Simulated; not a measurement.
# CaAl2O6Sn, a composed functional: a self-consistent calculation at fixed positions

Program: an electronic-structure code (development build), plane waves with its own PAW datasets. The cell is a known structure type with other elements put in, at an estimated volume. It was generated, and needn't be a real material.

## Input

Lengths are in Å, energies in eV and positions fractional. Keys for the starting density, mixing and convergence are left out.

```yaml
crystal:
  lattice:
    - [5.246633, 0.0, 0.0]
    - [-2.623317, 4.543721, 0.0]
    - [0.0, 0.0, 7.362413]
  atoms:
    - { symbol: Ca, position: [0.0, 0.0, 0.0] }
    - { symbol: Al, position: [0.3333, 0.6667, 0.0] }
    - { symbol: Al, position: [0.6667, 0.3333, 0.0] }
    - { symbol: O, position: [0.0, 0.63615, 0.1334] }
    - { symbol: O, position: [0.36385, 0.36385, 0.1334] }
    - { symbol: O, position: [0.63615, 0.0, 0.1334] }
    - { symbol: O, position: [0.36385, 0.0, 0.8666] }
    - { symbol: O, position: [0.63615, 0.63615, 0.8666] }
    - { symbol: O, position: [0.0, 0.36385, 0.8666] }
    - { symbol: Sn, position: [0.0, 0.0, 0.5] }
kpoints:
  mp_grid: { grid: [4, 4, 3], shift: [0.0, 0.0, 0.5] }
magnetization:
  spin_polarized: false
scf:
  occupations: { method: fermi_dirac, width: 0.0817 }
  lower_state_search: "off"
hamiltonian:
  pseudopotentials: { kind: paw }
  xc: { exchange: slater, correlation: pbe }
basis:
  ecutwfc: 420
```

## Result

- Free energy: -11857.1820 eV per cell, -1185.7182 eV per atom (its zero depends on the PAW datasets)
- Energy extrapolated to zero smearing: -11857.0796 eV per cell
- Valence electrons: 66
- k-points at the start of the run: 17
- Spin: not polarised

Electrons near each atom are the smooth valence density's integral over a sphere (radii in Å: Ca 1.40, Al 1.40, O 0.95, Sn 1.40). The spheres may overlap, only waves up to 11 Å⁻¹ are summed, and the values aren't ionic charges.

| Atom | Electrons |
|---|---|
| Ca 1 | 9.32 |
| Al 2 | 3.55 |
| Al 3 | 3.55 |
| O 4 | 5.57 |
| O 5 | 5.57 |
| O 6 | 5.57 |
| O 7 | 5.57 |
| O 8 | 5.57 |
| O 9 | 5.57 |
| Sn 10 | 11.66 |

Long-wave Fourier components of the smooth valence density, as its integral over the cell times exp(-iG·r), in electrons:

| h k l | d, Å | Re | Im |
|---|---|---|---|
| 0 0 1 | 7.362 | 24.4 | 0.00 |
| 0 1 0 | 4.544 | 13.2 | 0.00 |
| 1 0 0 | 4.544 | 13.2 | 0.00 |
| 1 -1 0 | 4.544 | 13.2 | 0.00 |
| 1 0 1 | 3.867 | -5.76 | 0.00 |
| 1 0 -1 | 3.867 | -5.76 | 0.00 |
| 0 1 1 | 3.867 | -5.76 | 0.00 |
| 0 1 -1 | 3.867 | -5.76 | 0.00 |
| 1 -1 1 | 3.867 | -5.77 | 0.00 |
| 1 -1 -1 | 3.867 | -5.77 | 0.00 |
| 0 0 2 | 3.681 | 14.1 | 0.00 |
| 0 1 2 | 2.860 | 13.1 | 0.00 |
| 0 1 -2 | 2.860 | 13.1 | 0.00 |
| 1 0 2 | 2.860 | 13.1 | 0.00 |

This state isn't known to be the ground state.
